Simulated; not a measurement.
# Rh12Ta, a composed functional: a self-consistent calculation at fixed positions

Program: an electronic-structure code (development build), plane waves with its own PAW datasets. The system is an isolated atom, molecule or cluster in a periodic box.

## Input

Lengths are in Å, energies in eV and positions fractional. Keys for the starting density, mixing and convergence are left out.

```yaml
crystal:
  lattice:
    - [16.133095, 0.0, 0.0]
    - [0.0, 15.796002, 0.0]
    - [0.0, 0.0, 15.491615]
  atoms:
    - { symbol: Rh, position: [0.427199049, 0.542155912, 0.342725033] }
    - { symbol: Rh, position: [0.3290977, 0.530268407, 0.489376141] }
    - { symbol: Rh, position: [0.484776666, 0.377875668, 0.373735574] }
    - { symbol: Rh, position: [0.381307789, 0.369364544, 0.521900043] }
    - { symbol: Rh, position: [0.444212094, 0.663879225, 0.475395486] }
    - { symbol: Rh, position: [0.595676859, 0.508974179, 0.352845816] }
    - { symbol: Rh, position: [0.619464719, 0.629694328, 0.480056611] }
    - { symbol: Rh, position: [0.403470974, 0.494606674, 0.648230945] }
    - { symbol: Rh, position: [0.515881613, 0.619305712, 0.629833804] }
    - { symbol: Rh, position: [0.560942263, 0.336120775, 0.53039272] }
    - { symbol: Rh, position: [0.6709023, 0.471603567, 0.510022349] }
    - { symbol: Rh, position: [0.570617331, 0.458570904, 0.657274967] }
    - { symbol: Ta, position: [0.502757269, 0.501027043, 0.50064777] }
kpoints:
  mp_grid: { grid: [1, 1, 1], shift: [0.0, 0.0, 0.0] }
magnetization:
  spin_polarized: false
scf:
  occupations: { method: gaussian, width: 0.0507 }
  lower_state_search: "off"
hamiltonian:
  pseudopotentials: { kind: paw }
  xc: { exchange: rpw86, correlation: pbe }
total_charge: 1
basis:
  ecutwfc: 420
```

## Result

- Free energy: -87336.8636 eV per cell, -6718.2203 eV per atom (its zero depends on the PAW datasets)
- Energy extrapolated to zero smearing: -87336.7620 eV per cell
- Valence electrons: 216
- k-points at the start of the run: 1
- Spin: not polarised

Electrons near each atom are the smooth valence density's integral over a sphere (radii in Å: Rh 1.40, Ta 1.40). The spheres may overlap, only waves up to 11 Å⁻¹ are summed, and the values aren't ionic charges.

| Atom | Electrons |
|---|---|
| Rh 1 | 15.88 |
| Rh 2 | 15.88 |
| Rh 3 | 15.88 |
| Rh 4 | 15.85 |
| Rh 5 | 15.88 |
| Rh 6 | 15.91 |
| Rh 7 | 15.90 |
| Rh 8 | 15.90 |
| Rh 9 | 15.93 |
| Rh 10 | 15.87 |
| Rh 11 | 15.91 |
| Rh 12 | 15.92 |
| Ta 13 | 11.04 |

Long-wave Fourier components of the smooth valence density, as its integral over the cell times exp(-iG·r), in electrons:

| h k l | d, Å | Re | Im |
|---|---|---|---|
| 1 0 0 | 16.133 | -174 | 0.57 |
| 0 1 0 | 15.796 | -175 | 0.44 |
| 0 0 1 | 15.492 | -173 | 1.11 |
| 1 1 0 | 11.287 | 138 | -0.77 |
| 1 -1 0 | 11.287 | 139 | -0.02 |
| 1 0 1 | 11.174 | 136 | -1.69 |
| 1 0 -1 | 11.174 | 137 | 0.38 |
| 0 1 1 | 11.060 | 137 | -1.09 |
| 0 1 -1 | 11.060 | 136 | 0.60 |
| 1 1 1 | 9.122 | -104 | 1.72 |
| 1 1 -1 | 9.122 | -106 | -0.30 |
| 1 -1 1 | 9.122 | -109 | 0.91 |
| 1 -1 -1 | 9.122 | -104 | -0.34 |
| 2 0 0 | 8.066 | 82.3 | -0.96 |

This state isn't known to be the ground state.
